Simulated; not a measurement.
# KBiO4ClGd, PBE: a self-consistent calculation at fixed positions

Program: an electronic-structure code (development build), plane waves with its own PAW datasets. The cell is a crystal's, with a point defect. It was generated, and needn't be a real material.

## Input

Lengths are in Å, energies in eV and positions fractional. Keys for the starting density, mixing and convergence are left out.

```yaml
crystal:
  lattice:
    - [4.228435, -0.04343, 0.100215]
    - [-0.04343, 4.037159, -0.044074]
    - [0.230694, -0.101457, 8.746568]
  atoms:
    - { symbol: K, position: [0.495171, 0.499666, 0.714769] }
    - { symbol: Bi, position: [0.504202, 0.500297, 0.28424] }
    - { symbol: O, position: [0.505033, 0.993, 0.843555] }
    - { symbol: O, position: [0.003754, 0.516905, 0.835182] }
    - { symbol: O, position: [0.503168, 0.005271, 0.161817] }
    - { symbol: O, position: [0.001273, 0.4955, 0.157233] }
    - { symbol: Cl, position: [0.00089, 0.003724, 0.499458] }
    - { symbol: Gd, position: [0.990395, 0.999405, 0.999878] }
kpoints:
  mp_grid: { grid: [4, 5, 2], shift: [0.0, 0.0, 0.5] }
magnetization:
  spin_polarized: false
scf:
  occupations: { method: fermi_dirac }
  lower_state_search: "off"
hamiltonian:
  pseudopotentials: { kind: paw }
  xc: pbe
basis:
  ecutwfc: 420
```

## Result

- Free energy: -26610.7248 eV per cell, -3326.3406 eV per atom (its zero depends on the PAW datasets)
- Energy extrapolated to zero smearing: -26610.3690 eV per cell
- Valence electrons: 73
- k-points at the start of the run: 20
- Spin: not polarised

Electrons near each atom are the smooth valence density's integral over a sphere (radii in Å: K 1.40, Bi 1.40, O 0.95, Cl 1.28, Gd 1.40). The spheres may overlap, only waves up to 11 Å⁻¹ are summed, and the values aren't ionic charges.

| Atom | Electrons |
|---|---|
| K 1 | 8.09 |
| Bi 2 | 12.54 |
| O 3 | 5.43 |
| O 4 | 5.43 |
| O 5 | 5.60 |
| O 6 | 5.57 |
| Cl 7 | 6.14 |
| Gd 8 | 15.66 |

Long-wave Fourier components of the smooth valence density, as its integral over the cell times exp(-iG·r), in electrons:

| h k l | d, Å | Re | Im |
|---|---|---|---|
| 0 0 1 | 8.737 | 17.8 | -5.09 |
| 0 0 2 | 4.369 | -6.12 | 1.55 |
| 1 0 0 | 4.224 | 1.45 | 0.94 |
| 0 1 0 | 4.036 | 1.46 | 0.41 |
| 1 0 1 | 3.879 | 11.6 | 4.46 |
| 1 0 -1 | 3.731 | 10.5 | -2.69 |
| 0 1 -1 | 3.695 | 12.0 | -2.68 |
| 0 1 1 | 3.634 | 10.1 | 3.38 |
| 1 0 2 | 3.115 | 26.3 | -0.91 |
| 0 1 -2 | 2.997 | 26.7 | 0.52 |
| 1 0 -2 | 2.964 | 25.3 | 1.90 |
| 1 -1 0 | 2.948 | 8.64 | 0.67 |
| 0 1 2 | 2.933 | 24.4 | -0.95 |
| 0 0 3 | 2.912 | -2.81 | 1.98 |

This state isn't known to be the ground state.
